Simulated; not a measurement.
# Sb4Dy2Mn4, PBE: a self-consistent calculation at fixed positions

Program: an electronic-structure code (development build), plane waves with its own PAW datasets. The cell is a known structure type with other elements put in, at an estimated volume. It was generated, and needn't be a real material.

## Input

Lengths are in Å, energies in eV and positions fractional. Keys for the starting density, mixing and convergence are left out.

```yaml
crystal:
  lattice:
    - [4.33428176, 4.33428176, 0.0]
    - [6.50142265, 2.16714088, -4.9148988]
    - [2.16714088, 6.50142265, -4.9148988]
  atoms:
    - { symbol: Sb, position: [0.25, 0.125, 0.125] }
    - { symbol: Sb, position: [0.75, 0.625, 0.625] }
    - { symbol: Sb, position: [0.25, 0.375, 0.375] }
    - { symbol: Sb, position: [0.75, 0.875, 0.875] }
    - { symbol: Dy, position: [0.0, 0.0, 0.0], spin: 5.0 }
    - { symbol: Dy, position: [0.5, 0.5, 0.5], spin: -5.0 }
    - { symbol: Mn, position: [0.25, 0.0, 0.5], spin: 4.5 }
    - { symbol: Mn, position: [0.75, 0.5, 0.0], spin: -4.5 }
    - { symbol: Mn, position: [0.25, 0.5, 0.0], spin: 4.5 }
    - { symbol: Mn, position: [0.75, 0.0, 0.5], spin: -4.5 }
kpoints:
  mp_grid: { grid: [5, 4, 4], shift: [0.5, 0.0, 0.0] }
magnetization:
  spin_polarized: true
scf:
  occupations: { method: fermi_dirac }
hamiltonian:
  pseudopotentials: { kind: paw }
  xc: pbe
basis:
  ecutwfc: 420
```

## Result

- Free energy: -62743.5880 eV per cell, -6274.3588 eV per atom (its zero depends on the PAW datasets)
- Energy extrapolated to zero smearing: -62743.3340 eV per cell
- Valence electrons: 160
- k-points at the start of the run: 42 (the crystal's symmetry wasn't imposed)
- Spin: collinear
- Total spin moment of the cell: about 0.0 μB

Electrons near each atom are the smooth valence density's integral over a sphere (radii in Å: Sb 1.40, Dy 1.40, Mn 1.40). The spheres may overlap, only waves up to 11 Å⁻¹ are summed, and the values aren't ionic charges. The spin moments are the program's own, from other spheres that don't overlap.

| Atom | Electrons | Spin moment, μB |
|---|---|---|
| Sb 1 | 13.67 | 0.00 |
| Sb 2 | 13.67 | 0.00 |
| Sb 3 | 13.67 | 0.00 |
| Sb 4 | 13.67 | 0.00 |
| Dy 5 | 17.82 | 4.63 |
| Dy 6 | 17.82 | -4.63 |
| Mn 7 | 14.82 | 2.06 |
| Mn 8 | 14.82 | -2.06 |
| Mn 9 | 14.82 | 2.06 |
| Mn 10 | 14.82 | -2.06 |

Long-wave Fourier components of the smooth valence density, as its integral over the cell times exp(-iG·r), in electrons:

| h k l | d, Å | Re | Im |
|---|---|---|---|
| 0 1 1 | 4.915 | -19.3 | 0.00 |
| 1 1 2 | 3.966 | -0.72 | 0.01 |
| 1 2 1 | 3.966 | -0.73 | 0.01 |
| 1 1 0 | 3.966 | -0.73 | 0.01 |
| 1 0 1 | 3.966 | -0.72 | 0.01 |
| 0 1 -1 | 3.065 | 19.3 | 0.00 |
| 2 2 2 | 3.065 | 19.3 | 0.03 |
| 1 2 3 | 2.614 | 44.8 | 0.01 |
| 1 3 2 | 2.614 | 44.8 | 0.00 |
| 1 0 -1 | 2.614 | 44.8 | 0.00 |
| 1 -1 0 | 2.614 | 44.8 | 0.01 |
| 0 0 2 | 2.601 | 60.3 | 0.00 |
| 0 2 0 | 2.601 | 60.3 | 0.00 |
| 2 3 3 | 2.601 | 60.4 | 0.01 |

A later search on this cell and these settings reached a state 3.2 meV per atom lower, so the state above isn't the ground state. An open f shell has many self-consistent states, and a run often ends in a higher one.
